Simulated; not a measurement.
# La4Sn2Zn10, PBE: a self-consistent calculation at fixed positions

Program: an electronic-structure code (development build), plane waves with its own PAW datasets. The cell is a crystal's, with a point defect. It was generated, and needn't be a real material.

## Input

Lengths are in Å, energies in eV and positions fractional. Keys for the starting density, mixing and convergence are left out.

```yaml
crystal:
  lattice:
    - [4.537948, 0.012889, -0.010415]
    - [2.24525, -8.320179, -0.073159]
    - [0.020905, -0.074098, -9.050927]
  atoms:
    - { symbol: La, position: [0.78977, 0.403979, 0.727925] }
    - { symbol: La, position: [0.152351, 0.601448, 0.239919] }
    - { symbol: La, position: [0.980899, 0.002096, 0.996898] }
    - { symbol: La, position: [0.053088, 0.994427, 0.497616] }
    - { symbol: Sn, position: [0.493899, 0.099846, 0.757143] }
    - { symbol: Zn, position: [0.550876, 0.865826, 0.274657] }
    - { symbol: Zn, position: [0.130593, 0.645084, 0.909343] }
    - { symbol: Zn, position: [0.858659, 0.367118, 0.399056] }
    - { symbol: Zn, position: [0.811857, 0.376857, 0.117728] }
    - { symbol: Zn, position: [0.167793, 0.619966, 0.610762] }
    - { symbol: Sn, position: [0.321015, 0.336805, 0.971384] }
    - { symbol: Zn, position: [0.666447, 0.700059, 0.495798] }
    - { symbol: Zn, position: [0.638533, 0.697699, 0.009237] }
    - { symbol: Zn, position: [0.379367, 0.317981, 0.506885] }
    - { symbol: Zn, position: [0.600155, 0.79489, 0.759531] }
    - { symbol: Zn, position: [0.381313, 0.198745, 0.24185] }
kpoints:
  mp_grid: { grid: [4, 2, 2], shift: [0.0, 0.5, 0.0] }
magnetization:
  spin_polarized: false
scf:
  occupations: { method: gaussian, width: 0.0388 }
  lower_state_search: "off"
hamiltonian:
  pseudopotentials: { kind: paw }
  xc: pbe
basis:
  ecutwfc: 420
```

## Result

- Free energy: -70244.0664 eV per cell, -4390.2542 eV per atom (its zero depends on the PAW datasets)
- Energy extrapolated to zero smearing: -70244.0616 eV per cell
- Valence electrons: 192
- k-points at the start of the run: 8
- Spin: not polarised

Electrons near each atom are the smooth valence density's integral over a sphere (radii in Å: La 1.40, Sn 1.40, Zn 1.40). The spheres may overlap, only waves up to 11 Å⁻¹ are summed, and the values aren't ionic charges.

| Atom | Electrons |
|---|---|
| La 1 | 8.33 |
| La 2 | 8.27 |
| La 3 | 8.18 |
| La 4 | 8.17 |
| Sn 5 | 12.48 |
| Zn 6 | 11.28 |
| Zn 7 | 11.47 |
| Zn 8 | 11.39 |
| Zn 9 | 11.39 |
| Zn 10 | 11.33 |
| Sn 11 | 12.54 |
| Zn 12 | 11.43 |
| Zn 13 | 11.44 |
| Zn 14 | 11.39 |
| Zn 15 | 11.37 |
| Zn 16 | 11.19 |

Long-wave Fourier components of the smooth valence density, as its integral over the cell times exp(-iG·r), in electrons:

| h k l | d, Å | Re | Im |
|---|---|---|---|
| 0 0 1 | 9.050 | 0.80 | 2.54 |
| 0 1 0 | 8.326 | -21.3 | 2.15 |
| 0 1 1 | 6.178 | -13.0 | 3.22 |
| 0 1 -1 | 6.078 | 11.1 | -0.73 |
| 0 0 2 | 4.525 | 10.0 | 3.05 |
| 1 0 0 | 4.385 | -18.9 | 2.44 |
| 1 1 0 | 4.372 | -30.6 | 1.41 |
| 0 2 0 | 4.163 | -27.2 | 4.45 |
| 0 1 2 | 4.003 | -21.6 | 8.06 |
| 1 1 1 | 3.950 | -13.6 | 5.38 |
| 0 1 -2 | 3.949 | -18.3 | -4.11 |
| 1 0 1 | 3.946 | 4.39 | -4.70 |
| 1 0 -1 | 3.946 | -1.38 | 2.45 |
| 1 1 -1 | 3.923 | 14.2 | 3.24 |

This state isn't known to be the ground state.
